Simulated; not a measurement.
# Cr3Mn3P3, r2SCAN +U: a self-consistent calculation at fixed positions

Program: an electronic-structure code (development build), plane waves with its own PAW datasets. The cell is a known structure type with other elements put in, at an estimated volume. It was generated, and needn't be a real material.

## Input

Lengths are in Å, energies in eV and positions fractional. Keys for the starting density, mixing and convergence are left out.

```yaml
crystal:
  lattice:
    - [2.906291, 5.033839, 0.0]
    - [-2.906291, 5.033839, 0.0]
    - [0.0, 0.0, 3.673401]
  atoms:
    - { symbol: Cr, position: [0.25034, 0.74966, 0.0], spin: 3.0 }
    - { symbol: Cr, position: [0.74966, 0.0, 0.0], spin: 3.0 }
    - { symbol: Cr, position: [0.0, 0.25034, 0.0], spin: 3.0 }
    - { symbol: Mn, position: [0.58647, 0.41353, 0.5], spin: 4.5 }
    - { symbol: Mn, position: [0.41353, 0.0, 0.5], spin: 4.5 }
    - { symbol: Mn, position: [0.0, 0.58647, 0.5], spin: 4.5 }
    - { symbol: P, position: [0.33333, 0.33334, 0.0] }
    - { symbol: P, position: [0.66667, 0.66666, 0.0] }
    - { symbol: P, position: [0.0, 0.0, 0.5] }
kpoints:
  mp_grid: { grid: [4, 4, 5], shift: [0.0, 0.0, 0.5] }
magnetization:
  spin_polarized: true
scf:
  occupations: { method: gaussian, width: 0.147 }
hamiltonian:
  pseudopotentials: { kind: paw }
  xc: r2scan
  hubbard:
    projectors: all-electron-ortho-atomic
    sites:
      - { species: Cr, l: d, u_eff: 4.78 }
      - { species: Mn, l: d, u_eff: 5.11 }
basis:
  ecutwfc: 500
```

## Result

- Free energy: -24124.3665 eV per cell, -2680.4852 eV per atom (its zero depends on the PAW datasets)
- Energy extrapolated to zero smearing: -24124.3508 eV per cell
- Valence electrons: 102
- k-points at the start of the run: 12
- Spin: collinear
- Total spin moment of the cell: about 0.9 μB

Electrons near each atom are the smooth valence density's integral over a sphere (radii in Å: Cr 1.40, Mn 1.40, P 1.39). The spheres may overlap, only waves up to 11 Å⁻¹ are summed, and the values aren't ionic charges. The spin moments are the program's own, from other spheres that don't overlap.

| Atom | Electrons | Spin moment, μB |
|---|---|---|
| Cr 1 | 14.24 | -3.30 |
| Cr 2 | 14.24 | -3.30 |
| Cr 3 | 14.24 | -3.30 |
| Mn 4 | 14.54 | 4.05 |
| Mn 5 | 14.54 | 4.05 |
| Mn 6 | 14.54 | 4.05 |
| P 7 | 5.53 | 0.08 |
| P 8 | 5.53 | 0.08 |
| P 9 | 5.62 | 0.06 |

Long-wave Fourier components of the smooth valence density, as the integral over the cell of the density times exp(-iG·r), in electrons:

| h k l | d, Å | Re | Im |
|---|---|---|---|
| 1 1 0 | 5.034 | 2.70 | 0.00 |
| 0 1 0 | 5.034 | 2.70 | 0.00 |
| 1 0 0 | 5.034 | 2.70 | 0.00 |
| 1 1 1 | 2.967 | 13.0 | 0.00 |
| 1 1 -1 | 2.967 | 13.0 | 0.00 |
| 0 1 1 | 2.967 | 13.0 | 0.00 |
| 0 1 -1 | 2.967 | 13.0 | 0.00 |
| 1 0 1 | 2.967 | 13.0 | 0.00 |
| 1 0 -1 | 2.967 | 13.0 | 0.00 |
| 1 2 0 | 2.906 | -16.8 | -0.80 |
| 2 1 0 | 2.906 | -16.8 | 0.80 |
| 1 -1 0 | 2.906 | -16.8 | -0.80 |
| 2 2 0 | 2.517 | 9.40 | 0.00 |
| 0 2 0 | 2.517 | 9.40 | 0.00 |

This state isn't known to be the ground state.
